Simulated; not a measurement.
# SBr, a composed functional: a self-consistent calculation at fixed positions

Program: an electronic-structure code (development build), plane waves with its own PAW datasets. The cell is a known structure type with other elements put in, at an estimated volume. It was generated, and needn't be a real material.

## Input

Lengths are in Å, energies in eV and positions fractional. Keys for the starting density, mixing and convergence are left out.

```yaml
crystal:
  lattice:
    - [0.0, 2.986048, 2.986048]
    - [2.986048, 0.0, 2.986048]
    - [2.986048, 2.986048, 0.0]
  atoms:
    - { symbol: S, position: [0.0, 0.0, 0.0] }
    - { symbol: Br, position: [0.25, 0.25, 0.25] }
kpoints:
  mp_grid: { grid: [3, 3, 3], shift: [0, 0, 0] }
magnetization:
  spin_polarized: false
scf:
  occupations: { method: gaussian, width: 0.1956 }
hamiltonian:
  pseudopotentials: { kind: paw }
  xc:
    exchange: pbe
    correlation: pbe
    exx: [{ coeff: 0.249, omega: 0.643 }, { coeff: 0.057 }]
basis:
  ecutwfc: 420
```

## Result

The hybrid ran on the mesh above. Its free energy and density were then corrected to a 5×5×5 mesh, by adding the change that a PBE run showed between the two meshes.

- Free energy: -3684.5472 eV per cell, -1842.2736 eV per atom (its zero depends on the PAW datasets)
- Valence electrons: 13
- k-points at the start of the run: 4
- Spin: not polarised

Electrons near each atom are the smooth valence density's integral over a sphere (radii in Å: S 1.32, Br 1.40). The spheres may overlap, only waves up to 11 Å⁻¹ are summed, and the values aren't ionic charges.

| Atom | Electrons |
|---|---|
| S 1 | 5.05 |
| Br 2 | 5.96 |

Long-wave Fourier components of the smooth valence density, as its integral over the cell times exp(-iG·r), in electrons:

| h k l | d, Å | Re | Im |
|---|---|---|---|
| 0 0 1 | 3.448 | 3.11 | -3.43 |
| 0 1 0 | 3.448 | 3.11 | -3.43 |
| 1 0 0 | 3.448 | 3.11 | -3.43 |
| 1 1 1 | 3.448 | 3.11 | 3.43 |
| 0 1 1 | 2.986 | -0.22 | 0.00 |
| 1 0 1 | 2.986 | -0.22 | 0.00 |
| 1 1 0 | 2.986 | -0.22 | 0.00 |
| 0 1 -1 | 2.111 | 1.99 | 0.00 |
| 1 0 -1 | 2.111 | 1.99 | 0.00 |
| 1 1 2 | 2.111 | 1.99 | 0.00 |
| 1 2 1 | 2.111 | 1.99 | 0.00 |
| 1 -1 0 | 2.111 | 1.99 | 0.00 |
| 2 1 1 | 2.111 | 1.99 | 0.00 |
| 0 1 2 | 1.801 | 0.43 | 0.35 |

This state isn't known to be the ground state.
